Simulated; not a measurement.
# Cu2S2Fe2O2, LDA +U: a self-consistent calculation at fixed positions

Program: an electronic-structure code (development build), plane waves with its own PAW datasets. The cell is strained, with displaced atoms. It was generated, and needn't be a real material.

## Input

Lengths are in Å, energies in eV and positions fractional. Keys for the starting density, mixing and convergence are left out.

```yaml
crystal:
  lattice:
    - [3.741225, 0.002826, 0.015756]
    - [0.002826, 3.837625, 0.000963]
    - [0.035639, 0.002179, 8.551117]
  atoms:
    - { symbol: Cu, position: [0.76374, 0.271826, 0.49654], spin: 1.0 }
    - { symbol: Cu, position: [0.247581, 0.746587, 0.500997], spin: 1.0 }
    - { symbol: S, position: [0.218789, 0.2777, 0.344436] }
    - { symbol: S, position: [0.754497, 0.750313, 0.66028] }
    - { symbol: Fe, position: [0.25403, 0.739246, 0.00118], spin: 4.0 }
    - { symbol: Fe, position: [0.765896, 0.246233, 0.99741], spin: 4.0 }
    - { symbol: O, position: [0.228622, 0.240787, 0.92624] }
    - { symbol: O, position: [0.731226, 0.768491, 0.081069] }
kpoints:
  mp_grid: { grid: [5, 5, 2], shift: [0.5, 0.0, 0.0] }
magnetization:
  spin_polarized: true
scf:
  occupations: { method: fermi_dirac, width: 0.0282 }
hamiltonian:
  pseudopotentials: { kind: paw }
  xc: lda
  hubbard:
    projectors: all-electron-ortho-atomic
    sites:
      - { species: Cu, l: d, u_eff: 4.72 }
      - { species: Fe, l: d, u_eff: 2.95 }
    double_counting: amf
basis:
  ecutwfc: 420
```

## Result

- Free energy: -24799.2440 eV per cell, -3099.9055 eV per atom (its zero depends on the PAW datasets)
- Energy extrapolated to zero smearing: -24799.2360 eV per cell
- Valence electrons: 94
- k-points at the start of the run: 26
- Spin: collinear
- Total spin moment of the cell: about 4.1 μB

Electrons near each atom are the smooth valence density's integral over a sphere (radii in Å: Cu 1.40, S 1.32, Fe 1.40, O 0.95). The spheres may overlap, only waves up to 11 Å⁻¹ are summed, and the values aren't ionic charges. The spin moments are the program's own, from other spheres that don't overlap.

| Atom | Electrons | Spin moment, μB |
|---|---|---|
| Cu 1 | 18.90 | 0.01 |
| Cu 2 | 18.85 | 0.01 |
| S 3 | 5.37 | 0.01 |
| S 4 | 5.27 | 0.01 |
| Fe 5 | 15.81 | 1.63 |
| Fe 6 | 15.94 | 1.60 |
| O 7 | 5.66 | 0.08 |
| O 8 | 5.63 | 0.09 |

Long-wave Fourier components of the smooth valence density, as its integral over the cell times exp(-iG·r), in electrons:

| h k l | d, Å | Re | Im |
|---|---|---|---|
| 0 0 1 | 8.551 | -1.88 | -0.30 |
| 0 0 2 | 4.275 | 61.7 | 0.56 |
| 0 1 0 | 3.838 | -2.83 | 0.15 |
| 1 0 0 | 3.741 | 3.43 | -0.03 |
| 0 1 1 | 3.502 | 2.02 | 0.14 |
| 0 1 -1 | 3.501 | 3.93 | -0.63 |
| 1 0 1 | 3.438 | -1.57 | 0.05 |
| 1 0 -1 | 3.417 | -0.41 | -0.14 |
| 0 1 2 | 2.857 | 10.5 | -0.99 |
| 0 1 -2 | 2.855 | -14.8 | 0.30 |
| 0 0 3 | 2.850 | -0.85 | -0.65 |
| 1 0 2 | 2.827 | 12.0 | 0.70 |
| 1 0 -2 | 2.804 | -7.59 | -1.85 |
| 1 1 0 | 2.681 | 36.0 | -3.72 |

This state isn't known to be the ground state.
